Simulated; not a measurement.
# Ge2Zn2Na4, PBE: a self-consistent calculation at fixed positions

Program: an electronic-structure code (development build), plane waves with its own PAW datasets. The cell is strained, with displaced atoms. It was generated, and needn't be a real material.

## Input

Lengths are in Å, energies in eV and positions fractional. Keys for the starting density, mixing and convergence are left out.

```yaml
crystal:
  lattice:
    - [4.531742, 3.760498, -0.013173]
    - [4.397657, -3.594383, 0.007]
    - [0.003694, 0.014954, -5.547512]
  atoms:
    - { symbol: Ge, position: [0.816052, 0.228661, 0.724231] }
    - { symbol: Ge, position: [0.235357, 0.807714, 0.263934] }
    - { symbol: Zn, position: [0.516353, 0.512587, 0.986049] }
    - { symbol: Zn, position: [0.504889, 0.491899, 0.454524] }
    - { symbol: Na, position: [0.320041, 0.022315, 0.768052] }
    - { symbol: Na, position: [0.66349, 0.990293, 0.270243] }
    - { symbol: Na, position: [0.02942, 0.317018, 0.29375] }
    - { symbol: Na, position: [0.960553, 0.730464, 0.684693] }
kpoints:
  mp_grid: { grid: [3, 3, 3], shift: [0.0, 0.0, 0.5] }
magnetization:
  spin_polarized: false
scf:
  occupations: { method: fermi_dirac }
  lower_state_search: "off"
hamiltonian:
  pseudopotentials: { kind: paw }
  xc: pbe
basis:
  ecutwfc: 420
```

## Result

- Free energy: -21174.1874 eV per cell, -2646.7734 eV per atom (its zero depends on the PAW datasets)
- Energy extrapolated to zero smearing: -21174.1715 eV per cell
- Valence electrons: 88
- k-points at the start of the run: 14
- Spin: not polarised

Electrons near each atom are the smooth valence density's integral over a sphere (radii in Å: Ge 1.40, Zn 1.40, Na 1.40). The spheres may overlap, only waves up to 11 Å⁻¹ are summed, and the values aren't ionic charges.

| Atom | Electrons |
|---|---|
| Ge 1 | 12.85 |
| Ge 2 | 12.88 |
| Zn 3 | 11.14 |
| Zn 4 | 11.24 |
| Na 5 | 8.30 |
| Na 6 | 8.31 |
| Na 7 | 8.32 |
| Na 8 | 8.32 |

Long-wave Fourier components of the smooth valence density, as its integral over the cell times exp(-iG·r), in electrons:

| h k l | d, Å | Re | Im |
|---|---|---|---|
| 1 0 0 | 5.779 | -7.02 | 0.53 |
| 0 1 0 | 5.574 | -3.48 | -0.40 |
| 0 0 1 | 5.547 | -8.19 | -2.52 |
| 1 1 0 | 4.462 | 26.7 | -7.22 |
| 1 0 1 | 4.012 | -17.2 | 3.70 |
| 1 0 -1 | 3.992 | 5.64 | -7.46 |
| 0 1 -1 | 3.939 | -9.34 | -0.55 |
| 0 1 1 | 3.925 | 9.63 | 2.27 |
| 1 -1 0 | 3.675 | -6.72 | -0.73 |
| 1 1 1 | 3.479 | 0.12 | -3.79 |
| 1 1 -1 | 3.475 | -0.44 | -3.26 |
| 1 -1 1 | 3.072 | 17.9 | 1.69 |
| 1 -1 -1 | 3.056 | -12.4 | -2.87 |
| 2 0 0 | 2.890 | 5.34 | 3.04 |

This state isn't known to be the ground state.
